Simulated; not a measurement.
# Hg6FeSb2, PBEsol: a self-consistent calculation at fixed positions

Program: an electronic-structure code (development build), plane waves with its own PAW datasets. The cell is a known structure type with other elements put in, then strained and with its atoms displaced. It was generated, and needn't be a real material.

## Input

Lengths are in Å, energies in eV and positions fractional. Keys for the starting density, mixing and convergence are left out.

```yaml
crystal:
  lattice:
    - [8.172931, 0.038694, -0.009959]
    - [-4.052955, 7.14841, 0.097867]
    - [-0.005119, 0.055127, 4.207894]
  atoms:
    - { symbol: Hg, position: [0.213718, 0.000882, 0.003631] }
    - { symbol: Hg, position: [0.762996, 0.772016, 0.000826] }
    - { symbol: Hg, position: [0.012434, 0.248939, 0.983455] }
    - { symbol: Hg, position: [0.60394, 0.019607, 0.501239] }
    - { symbol: Hg, position: [0.396967, 0.383842, 0.546254] }
    - { symbol: Hg, position: [0.020776, 0.608495, 0.518738] }
    - { symbol: Fe, position: [0.954041, 0.968817, 0.518129] }
    - { symbol: Sb, position: [0.341737, 0.667889, 0.007388] }
    - { symbol: Sb, position: [0.66211, 0.361212, 0.015375] }
kpoints:
  mp_grid: { grid: [3, 3, 4], shift: [0.0, 0.0, 0.0] }
magnetization:
  spin_polarized: false
scf:
  occupations: { method: cold, width: 0.0342 }
  lower_state_search: "off"
hamiltonian:
  pseudopotentials: { kind: paw }
  xc: pbesol
basis:
  ecutwfc: 420
```

## Result

- Free energy: -99268.5068 eV per cell, -11029.8341 eV per atom (its zero depends on the PAW datasets)
- Energy extrapolated to zero smearing: -99268.5057 eV per cell
- Valence electrons: 166
- k-points at the start of the run: 19
- Spin: not polarised

Electrons near each atom are the smooth valence density's integral over a sphere (radii in Å: Hg 1.40, Fe 1.40, Sb 1.40). The spheres may overlap, only waves up to 11 Å⁻¹ are summed, and the values aren't ionic charges.

| Atom | Electrons |
|---|---|
| Hg 1 | 18.48 |
| Hg 2 | 18.58 |
| Hg 3 | 18.47 |
| Hg 4 | 18.45 |
| Hg 5 | 18.47 |
| Hg 6 | 18.46 |
| Fe 7 | 15.21 |
| Sb 8 | 12.86 |
| Sb 9 | 12.87 |

Long-wave Fourier components of the smooth valence density, as its integral over the cell times exp(-iG·r), in electrons:

| h k l | d, Å | Re | Im |
|---|---|---|---|
| 0 1 0 | 7.166 | 10.7 | 1.13 |
| 1 0 0 | 7.128 | 12.9 | 1.14 |
| 1 -1 0 | 7.071 | 15.4 | 0.20 |
| 0 0 1 | 4.207 | 9.48 | 7.50 |
| 1 1 0 | 4.141 | 2.14 | 14.0 |
| 1 -2 0 | 4.107 | 5.91 | 5.40 |
| 2 -1 0 | 4.086 | 1.69 | 1.32 |
| 0 1 1 | 3.670 | 2.39 | -1.87 |
| 1 0 1 | 3.640 | 6.61 | -0.97 |
| 1 -1 -1 | 3.640 | 10.7 | -3.84 |
| 1 0 -1 | 3.606 | 1.54 | -4.68 |
| 1 -1 1 | 3.591 | 8.02 | 5.14 |
| 0 1 -1 | 3.587 | -2.88 | 2.71 |
| 0 2 0 | 3.583 | 9.26 | 6.32 |

This state isn't known to be the ground state.
